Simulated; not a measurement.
# ZrSnHGa, r2SCAN: a self-consistent calculation at fixed positions

Program: an electronic-structure code (development build), plane waves with its own PAW datasets. The cell is a known structure type with other elements put in, at an estimated volume. It was generated, and needn't be a real material.

## Input

Lengths are in Å, energies in eV and positions fractional. Keys for the starting density, mixing and convergence are left out.

```yaml
crystal:
  lattice:
    - [4.156522, 0.0, 0.0]
    - [-2.078261, 3.599658, 0.0]
    - [0.0, 0.0, 4.813255]
  atoms:
    - { symbol: Zr, position: [0.0, 0.0, 0.0] }
    - { symbol: Sn, position: [0.3333, 0.6667, 0.4521] }
    - { symbol: H, position: [0.6667, 0.3333, 0.9366] }
    - { symbol: Ga, position: [0.6667, 0.3333, 0.6006] }
kpoints:
  mp_grid: { grid: [5, 5, 4], shift: [0.0, 0.0, 0.5] }
magnetization:
  spin_polarized: false
scf:
  occupations: { method: fermi_dirac }
  lower_state_search: "off"
hamiltonian:
  pseudopotentials: { kind: paw }
  xc: r2scan
basis:
  ecutwfc: 500
```

## Result

- Free energy: -14038.8136 eV per cell, -3509.7034 eV per atom (its zero depends on the PAW datasets)
- Energy extrapolated to zero smearing: -14038.7608 eV per cell
- Valence electrons: 40
- k-points at the start of the run: 30
- Spin: not polarised

Electrons near each atom are the smooth valence density's integral over a sphere (radii in Å: Zr 1.40, Sn 1.40, H 0.66, Ga 1.40). The spheres may overlap, only waves up to 11 Å⁻¹ are summed, and the values aren't ionic charges.

| Atom | Electrons |
|---|---|
| Zr 1 | 9.81 |
| Sn 2 | 12.54 |
| H 3 | 0.68 |
| Ga 4 | 12.54 |

Long-wave Fourier components of the smooth valence density, as its integral over the cell times exp(-iG·r), in electrons:

| h k l | d, Å | Re | Im |
|---|---|---|---|
| 0 0 1 | 4.813 | -9.98 | 3.58 |
| 0 1 0 | 3.600 | -3.03 | -1.12 |
| 1 0 0 | 3.600 | -3.03 | 1.12 |
| 1 -1 0 | 3.600 | -3.04 | -1.12 |
| 0 1 1 | 2.883 | 19.4 | -2.36 |
| 0 1 -1 | 2.883 | 5.78 | 0.74 |
| 1 0 1 | 2.883 | 5.78 | -0.74 |
| 1 0 -1 | 2.883 | 19.4 | 2.36 |
| 1 -1 1 | 2.883 | 19.4 | -2.36 |
| 1 -1 -1 | 2.883 | 5.80 | 0.75 |
| 0 0 2 | 2.407 | 12.5 | -3.52 |
| 1 1 0 | 2.078 | 16.5 | 0.00 |
| 1 -2 0 | 2.078 | 16.5 | 0.00 |
| 2 -1 0 | 2.078 | 16.5 | 0.00 |

This state isn't known to be the ground state.
